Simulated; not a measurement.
# Sm2P4Cu2EuB6, PBE: a self-consistent calculation at fixed positions

Program: an electronic-structure code (development build), plane waves with its own PAW datasets. The cell is a stack of two films. It was generated, and needn't be a real material.

## Input

Lengths are in Å, energies in eV and positions fractional. Keys for the starting density, mixing and convergence are left out.

```yaml
crystal:
  lattice:
    - [4.042157, -0.009882, 0.064224]
    - [0.009882, -4.128138, -0.06136]
    - [0.216303, 0.206658, 13.526798]
  atoms:
    - { symbol: Sm, position: [0.919105, 0.915098, 0.426282] }
    - { symbol: Sm, position: [0.409435, 0.421594, 0.07637] }
    - { symbol: P, position: [0.931259, 0.922382, 0.128627] }
    - { symbol: P, position: [0.401197, 0.393407, 0.379124] }
    - { symbol: Cu, position: [0.915674, 0.391613, 0.254315] }
    - { symbol: Cu, position: [0.426539, 0.89245, 0.255984] }
    - { symbol: P, position: [0.912554, 0.406446, 0.583643] }
    - { symbol: P, position: [0.414754, 0.893591, 0.582241] }
    - { symbol: Eu, position: [0.308657, 0.058275, 0.880864] }
    - { symbol: B, position: [0.804791, 0.248005, 0.712996] }
    - { symbol: B, position: [0.512317, 0.564314, 0.71105] }
    - { symbol: B, position: [0.796963, 0.833455, 0.710531] }
    - { symbol: B, position: [0.108256, 0.545767, 0.707187] }
    - { symbol: B, position: [0.785449, 0.537157, 0.946411] }
    - { symbol: B, position: [0.813392, 0.538759, 0.809085] }
kpoints:
  mp_grid: { grid: [5, 4, 2], shift: [0.5, 0.5, 0.5] }
magnetization:
  spin_polarized: false
scf:
  occupations: { method: fermi_dirac }
  lower_state_search: "off"
hamiltonian:
  pseudopotentials: { kind: paw }
  xc: pbe
basis:
  ecutwfc: 420
```

## Result

- Free energy: -42449.9062 eV per cell, -2829.9937 eV per atom (its zero depends on the PAW datasets)
- Energy extrapolated to zero smearing: -42448.7936 eV per cell
- Valence electrons: 125
- k-points at the start of the run: 20
- Spin: not polarised

Electrons near each atom are the smooth valence density's integral over a sphere (radii in Å: Sm 1.40, P 1.39, Cu 1.40, Eu 1.40, B 1.15). The spheres may overlap, only waves up to 11 Å⁻¹ are summed, and the values aren't ionic charges.

| Atom | Electrons |
|---|---|
| Sm 1 | 13.79 |
| Sm 2 | 13.84 |
| P 3 | 4.41 |
| P 4 | 4.45 |
| Cu 5 | 18.39 |
| Cu 6 | 18.38 |
| P 7 | 4.80 |
| P 8 | 4.30 |
| Eu 9 | 14.69 |
| B 10 | 3.57 |
| B 11 | 3.55 |
| B 12 | 3.47 |
| B 13 | 3.63 |
| B 14 | 2.61 |
| B 15 | 3.22 |

Long-wave Fourier components of the smooth valence density, as its integral over the cell times exp(-iG·r), in electrons:

| h k l | d, Å | Re | Im |
|---|---|---|---|
| 0 0 1 | 13.517 | 3.23 | -27.4 |
| 0 0 2 | 6.758 | -23.1 | 8.20 |
| 0 0 3 | 4.506 | -0.56 | 16.2 |
| 0 1 0 | 4.127 | 4.56 | -2.26 |
| 1 0 0 | 4.041 | -2.25 | -4.70 |
| 0 1 -1 | 3.981 | -8.42 | -12.8 |
| 0 1 1 | 3.914 | -6.38 | -7.94 |
| 1 0 1 | 3.906 | -12.6 | -15.0 |
| 1 0 -1 | 3.838 | -18.4 | -12.8 |
| 0 1 -2 | 3.570 | 4.05 | -20.4 |
| 1 0 2 | 3.518 | 2.81 | 1.85 |
| 0 1 2 | 3.476 | 0.96 | 18.7 |
| 1 0 -2 | 3.420 | -3.67 | -9.35 |
| 0 0 4 | 3.379 | 11.6 | 0.10 |

This state isn't known to be the ground state.
